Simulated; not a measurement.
# MnO, r2SCAN +U: a self-consistent calculation at fixed positions

Program: an electronic-structure code (development build), plane waves with its own PAW datasets. The cell is a known structure type with other elements put in, at an estimated volume. It was generated, and needn't be a real material.

## Input

Lengths are in Å, energies in eV and positions fractional. Keys for the starting density, mixing and convergence are left out.

```yaml
crystal:
  lattice:
    - [0.0, 2.209459, 2.209459]
    - [2.209459, 0.0, 2.209459]
    - [2.209459, 2.209459, 0.0]
  atoms:
    - { symbol: Mn, position: [0.0, 0.0, 0.0], spin: 5.0 }
    - { symbol: O, position: [0.5, 0.5, 0.5] }
kpoints:
  mp_grid: { grid: [7, 7, 7], shift: [0.0, 0.0, 0.0] }
magnetization:
  spin_polarized: true
scf:
  occupations: { method: fermi_dirac }
hamiltonian:
  pseudopotentials: { kind: paw }
  xc: r2scan
  hubbard:
    projectors: all-electron-ortho-atomic
    sites: [{ species: Mn, l: d, u_eff: 3.84 }]
basis:
  ecutwfc: 500
```

## Result

- Free energy: -4473.0782 eV per cell, -2236.5391 eV per atom (its zero depends on the PAW datasets)
- Energy extrapolated to zero smearing: -4473.0781 eV per cell
- Valence electrons: 21
- k-points at the start of the run: 20
- Spin: collinear
- Total spin moment of the cell: about 5.0 μB

Electrons near each atom are the smooth valence density's integral over a sphere (radii in Å: Mn 1.40, O 0.95). The spheres may overlap, only waves up to 11 Å⁻¹ are summed, and the values aren't ionic charges. The spin moments are the program's own, from other spheres that don't overlap.

| Atom | Electrons | Spin moment, μB |
|---|---|---|
| Mn 1 | 14.19 | 4.32 |
| O 2 | 5.76 | 0.18 |

Eigenvalues of the Hubbard occupation matrices (spin up; spin down):

- Mn 1 3d: 0.99 0.99 1.00 1.00 1.00; 0.03 0.03 0.03 0.08 0.08

Long-wave Fourier components of the smooth valence density, as its integral over the cell times exp(-iG·r), in electrons:

| h k l | d, Å | Re | Im |
|---|---|---|---|
| 0 0 1 | 2.551 | 5.31 | 0.00 |
| 0 1 0 | 2.551 | 5.31 | 0.00 |
| 1 0 0 | 2.551 | 5.31 | 0.00 |
| 1 1 1 | 2.551 | 5.31 | 0.00 |
| 0 1 1 | 2.209 | 11.8 | 0.00 |
| 1 0 1 | 2.209 | 11.8 | 0.00 |
| 1 1 0 | 2.209 | 11.8 | 0.00 |
| 0 1 -1 | 1.562 | 7.61 | 0.00 |
| 1 0 -1 | 1.562 | 7.61 | 0.00 |
| 1 1 2 | 1.562 | 7.61 | 0.00 |
| 1 -1 0 | 1.562 | 7.61 | 0.00 |
| 1 2 1 | 1.562 | 7.61 | 0.00 |
| 2 1 1 | 1.562 | 7.61 | 0.00 |
| 0 1 2 | 1.332 | 3.04 | 0.00 |

This state isn't known to be the ground state.
